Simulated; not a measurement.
# Th2Te2, PBE: a self-consistent calculation at fixed positions

Program: an electronic-structure code (development build), plane waves with its own PAW datasets. The cell is strained, with displaced atoms. It was generated, and needn't be a real material.

## Input

Lengths are in Å, energies in eV and positions fractional. Keys for the starting density, mixing and convergence are left out.

```yaml
crystal:
  lattice:
    - [7.580608, -0.204277, -0.049171]
    - [-0.102139, 3.942741, -0.014883]
    - [-0.024586, -0.014883, 3.803973]
  atoms:
    - { symbol: Th, position: [0.998898, 0.04243, 0.989401] }
    - { symbol: Th, position: [0.481028, 0.875956, 0.061339] }
    - { symbol: Te, position: [0.205291, 0.578501, 0.514652] }
    - { symbol: Te, position: [0.755286, 0.536323, 0.529727] }
kpoints:
  mp_grid: { grid: [3, 5, 5], shift: [0.0, 0.5, 0.5] }
magnetization:
  spin_polarized: false
scf:
  occupations: { method: fermi_dirac }
  lower_state_search: "off"
hamiltonian:
  pseudopotentials: { kind: paw }
  xc: pbe
basis:
  ecutwfc: 420
```

## Result

- Free energy: -40430.5085 eV per cell, -10107.6271 eV per atom (its zero depends on the PAW datasets)
- Energy extrapolated to zero smearing: -40430.4567 eV per cell
- Valence electrons: 56
- k-points at the start of the run: 38
- Spin: not polarised

Electrons near each atom are the smooth valence density's integral over a sphere (radii in Å: Th 1.40, Te 1.40). The spheres may overlap, only waves up to 11 Å⁻¹ are summed, and the values aren't ionic charges.

| Atom | Electrons |
|---|---|
| Th 1 | 8.64 |
| Th 2 | 8.60 |
| Te 3 | 14.38 |
| Te 4 | 14.27 |

Long-wave Fourier components of the smooth valence density, as its integral over the cell times exp(-iG·r), in electrons:

| h k l | d, Å | Re | Im |
|---|---|---|---|
| 1 0 0 | 7.572 | 4.60 | -0.55 |
| 0 1 0 | 3.938 | -11.3 | 10.7 |
| 0 0 1 | 3.804 | -11.3 | 1.38 |
| 2 0 0 | 3.786 | -9.52 | -3.81 |
| 1 -1 0 | 3.572 | -4.46 | 1.73 |
| 1 1 0 | 3.421 | 1.27 | -4.96 |
| 1 0 -1 | 3.417 | -1.58 | -3.26 |
| 1 0 1 | 3.381 | -4.04 | 1.65 |
| 2 -1 0 | 2.805 | 19.0 | 8.30 |
| 0 1 -1 | 2.747 | 20.8 | -1.94 |
| 0 1 1 | 2.725 | 20.8 | -7.65 |
| 2 0 -1 | 2.701 | 20.5 | 7.76 |
| 2 0 1 | 2.666 | 21.2 | 1.54 |
| 2 1 0 | 2.660 | 20.6 | -0.16 |

This state isn't known to be the ground state.
